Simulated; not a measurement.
# Sr3Sb3Na3, r2SCANh: a self-consistent calculation at fixed positions

Program: an electronic-structure code (development build), plane waves with its own PAW datasets. The cell is a known structure type with other elements put in, at an estimated volume. It was generated, and needn't be a real material.

## Input

Lengths are in Å, energies in eV and positions fractional. Keys for the starting density, mixing and convergence are left out.

```yaml
crystal:
  lattice:
    - [4.067593, 7.045276, 0.0]
    - [-4.067593, 7.045276, 0.0]
    - [0.0, 0.0, 4.790949]
  atoms:
    - { symbol: Sr, position: [0.58525, 0.41475, 0.5] }
    - { symbol: Sr, position: [0.41475, 0.0, 0.5] }
    - { symbol: Sr, position: [0.0, 0.58525, 0.5] }
    - { symbol: Sb, position: [0.33333, 0.33334, 0.0] }
    - { symbol: Sb, position: [0.66667, 0.66666, 0.0] }
    - { symbol: Na, position: [0.238, 0.762, 0.0] }
    - { symbol: Na, position: [0.762, 0.0, 0.0] }
    - { symbol: Na, position: [0.0, 0.238, 0.0] }
    - { symbol: Sb, position: [0.0, 0.0, 0.5] }
kpoints:
  mp_grid: { grid: [2, 2, 2], shift: [0, 0, 0] }
magnetization:
  spin_polarized: false
scf:
  occupations: { method: fermi_dirac }
hamiltonian:
  pseudopotentials: { kind: paw }
  xc: r2scanh
basis:
  ecutwfc: 500
```

## Result

The hybrid ran on the mesh above. Its free energy and density were then corrected to a 3×3×4 mesh, by adding the change that an r2SCAN run showed between the two meshes.

- Free energy: -34637.2963 eV per cell, -3848.5885 eV per atom (its zero depends on the PAW datasets)
- Valence electrons: 102
- k-points at the start of the run: 4
- Spin: not polarised

Electrons near each atom are the smooth valence density's integral over a sphere (radii in Å: Sr 1.40, Sb 1.40, Na 1.40). The spheres may overlap, only waves up to 11 Å⁻¹ are summed, and the values aren't ionic charges.

| Atom | Electrons |
|---|---|
| Sr 1 | 7.99 |
| Sr 2 | 7.99 |
| Sr 3 | 7.99 |
| Sb 4 | 13.24 |
| Sb 5 | 13.24 |
| Na 6 | 8.34 |
| Na 7 | 8.34 |
| Na 8 | 8.34 |
| Sb 9 | 13.25 |

Long-wave Fourier components of the smooth valence density, as its integral over the cell times exp(-iG·r), in electrons:

| h k l | d, Å | Re | Im |
|---|---|---|---|
| 1 1 0 | 7.045 | 3.59 | 0.00 |
| 0 1 0 | 7.045 | 3.59 | 0.00 |
| 1 0 0 | 7.045 | 3.59 | 0.00 |
| 0 0 1 | 4.791 | 14.7 | 0.00 |
| 1 2 0 | 4.068 | 19.7 | 1.90 |
| 1 -1 0 | 4.068 | 19.7 | 1.90 |
| 2 1 0 | 4.068 | 19.7 | -1.90 |
| 0 1 1 | 3.962 | -9.18 | 0.00 |
| 0 1 -1 | 3.962 | -9.18 | 0.00 |
| 1 0 1 | 3.962 | -9.18 | 0.00 |
| 1 0 -1 | 3.962 | -9.18 | 0.00 |
| 1 1 1 | 3.962 | -9.18 | 0.00 |
| 1 1 -1 | 3.962 | -9.18 | 0.00 |
| 2 2 0 | 3.523 | 3.77 | 0.00 |

This state isn't known to be the ground state.
